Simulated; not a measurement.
# COH2, r2SCAN: a self-consistent calculation at fixed positions

Program: an electronic-structure code (development build), plane waves with its own PAW datasets. The system is an isolated atom, molecule or cluster in a periodic box.

## Input

Lengths are in Å, energies in eV and positions fractional. Keys for the starting density, mixing and convergence are left out.

```yaml
crystal:
  lattice:
    - [8.933671, 0.0, 0.0]
    - [0.0, 9.27901, 0.0]
    - [0.0, 0.0, 8.044476]
  atoms:
    - { symbol: C, position: [0.519933067, 0.490804146, 0.500729693] }
    - { symbol: O, position: [0.590639937, 0.605875208, 0.504334916] }
    - { symbol: H, position: [0.409360063, 0.487675118, 0.545391402] }
    - { symbol: H, position: [0.568982422, 0.394124792, 0.454608598] }
kpoints:
  mp_grid: { grid: [1, 1, 1], shift: [0.0, 0.0, 0.0] }
magnetization:
  spin_polarized: false
scf:
  occupations: { method: fixed }
  lower_state_search: "off"
hamiltonian:
  pseudopotentials: { kind: paw }
  xc: r2scan
basis:
  ecutwfc: 500
```

## Result

- Free energy: -850.5339 eV per cell, -212.6335 eV per atom (its zero depends on the PAW datasets)
- Valence electrons: 12
- k-points at the start of the run: 1
- Spin: not polarised

Electrons near each atom are the smooth valence density's integral over a sphere (radii in Å: C 1.06, O 0.95, H 0.66). The spheres may overlap, only waves up to 11 Å⁻¹ are summed, and the values aren't ionic charges.

| Atom | Electrons |
|---|---|
| C 1 | 4.99 |
| O 2 | 5.88 |
| H 3 | 0.94 |
| H 4 | 0.92 |

Long-wave Fourier components of the smooth valence density, as its integral over the cell times exp(-iG·r), in electrons:

| h k l | d, Å | Re | Im |
|---|---|---|---|
| 0 1 0 | 9.279 | -9.94 | 2.94 |
| 1 0 0 | 8.934 | -10.2 | 3.61 |
| 0 0 1 | 8.044 | -11.2 | 0.18 |
| 1 1 0 | 6.436 | 6.75 | -5.02 |
| 1 -1 0 | 6.436 | 10.3 | -0.42 |
| 0 1 1 | 6.078 | 9.07 | -2.99 |
| 0 1 -1 | 6.078 | 9.53 | -2.63 |
| 1 0 1 | 5.978 | 9.70 | -3.56 |
| 1 0 -1 | 5.978 | 9.39 | -3.28 |
| 1 1 1 | 5.025 | -6.23 | 4.81 |
| 1 1 -1 | 5.025 | -6.34 | 4.75 |
| 1 -1 1 | 5.025 | -9.97 | 0.63 |
| 1 -1 -1 | 5.025 | -9.27 | 0.11 |
| 0 2 0 | 4.639 | 5.21 | -3.99 |

This state isn't known to be the ground state.
